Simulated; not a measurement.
# Bi2O4ClGd, a composed functional: a self-consistent calculation at fixed positions

Program: an electronic-structure code (development build), plane waves with its own PAW datasets. The cell is strained, with displaced atoms. It was generated, and needn't be a real material.

## Input

Lengths are in Å, energies in eV and positions fractional. Keys for the starting density, mixing and convergence are left out.

```yaml
crystal:
  lattice:
    - [3.945009, -0.01952, -0.026478]
    - [-0.01952, 3.850891, 0.010573]
    - [-0.060952, 0.024339, 8.869404]
  atoms:
    - { symbol: Bi, position: [0.511705, 0.500727, 0.715118] }
    - { symbol: Bi, position: [0.511621, 0.481612, 0.282581] }
    - { symbol: O, position: [0.499044, 0.98662, 0.846289] }
    - { symbol: O, position: [4.9e-05, 0.499485, 0.841354] }
    - { symbol: O, position: [0.504244, 0.003086, 0.151688] }
    - { symbol: O, position: [0.99432, 0.495213, 0.152544] }
    - { symbol: Cl, position: [0.989141, 0.997546, 0.499191] }
    - { symbol: Gd, position: [0.995623, 0.002864, 0.004907] }
kpoints:
  mp_grid: { grid: [5, 5, 2], shift: [0.5, 0.5, 0.5] }
magnetization:
  spin_polarized: false
scf:
  occupations: { method: fermi_dirac, width: 0.0621 }
  lower_state_search: "off"
hamiltonian:
  pseudopotentials: { kind: paw }
  xc: { exchange: { pbe: 0.86, b88: 0.14 }, correlation: pbe }
total_charge: 1
basis:
  ecutwfc: 420
```

## Result

- Free energy: -37500.2673 eV per cell, -4687.5334 eV per atom (its zero depends on the PAW datasets)
- Energy extrapolated to zero smearing: -37500.1154 eV per cell
- Valence electrons: 78
- k-points at the start of the run: 25
- Spin: not polarised

Electrons near each atom are the smooth valence density's integral over a sphere (radii in Å: Bi 1.40, O 0.95, Cl 1.28, Gd 1.40). The spheres may overlap, only waves up to 11 Å⁻¹ are summed, and the values aren't ionic charges.

| Atom | Electrons |
|---|---|
| Bi 1 | 12.60 |
| Bi 2 | 12.59 |
| O 3 | 5.61 |
| O 4 | 5.60 |
| O 5 | 5.64 |
| O 6 | 5.63 |
| Cl 7 | 6.12 |
| Gd 8 | 15.77 |

Long-wave Fourier components of the smooth valence density, as its integral over the cell times exp(-iG·r), in electrons:

| h k l | d, Å | Re | Im |
|---|---|---|---|
| 0 0 1 | 8.869 | 17.5 | -0.40 |
| 0 0 2 | 4.434 | -8.34 | -1.26 |
| 1 0 0 | 3.945 | -2.18 | 2.40 |
| 0 1 0 | 3.851 | -2.12 | -1.06 |
| 1 0 -1 | 3.622 | 11.1 | 0.20 |
| 1 0 1 | 3.586 | 11.7 | -0.38 |
| 0 1 1 | 3.539 | 10.0 | -0.49 |
| 0 1 -1 | 3.525 | 13.1 | 0.52 |
| 1 0 -2 | 2.967 | 27.2 | -0.09 |
| 0 0 3 | 2.956 | -1.24 | -1.48 |
| 1 0 2 | 2.928 | 27.5 | -1.04 |
| 0 1 2 | 2.915 | 27.4 | 0.29 |
| 0 1 -2 | 2.900 | 27.7 | 0.87 |
| 1 -1 0 | 2.769 | 9.99 | -0.86 |

This state isn't known to be the ground state.
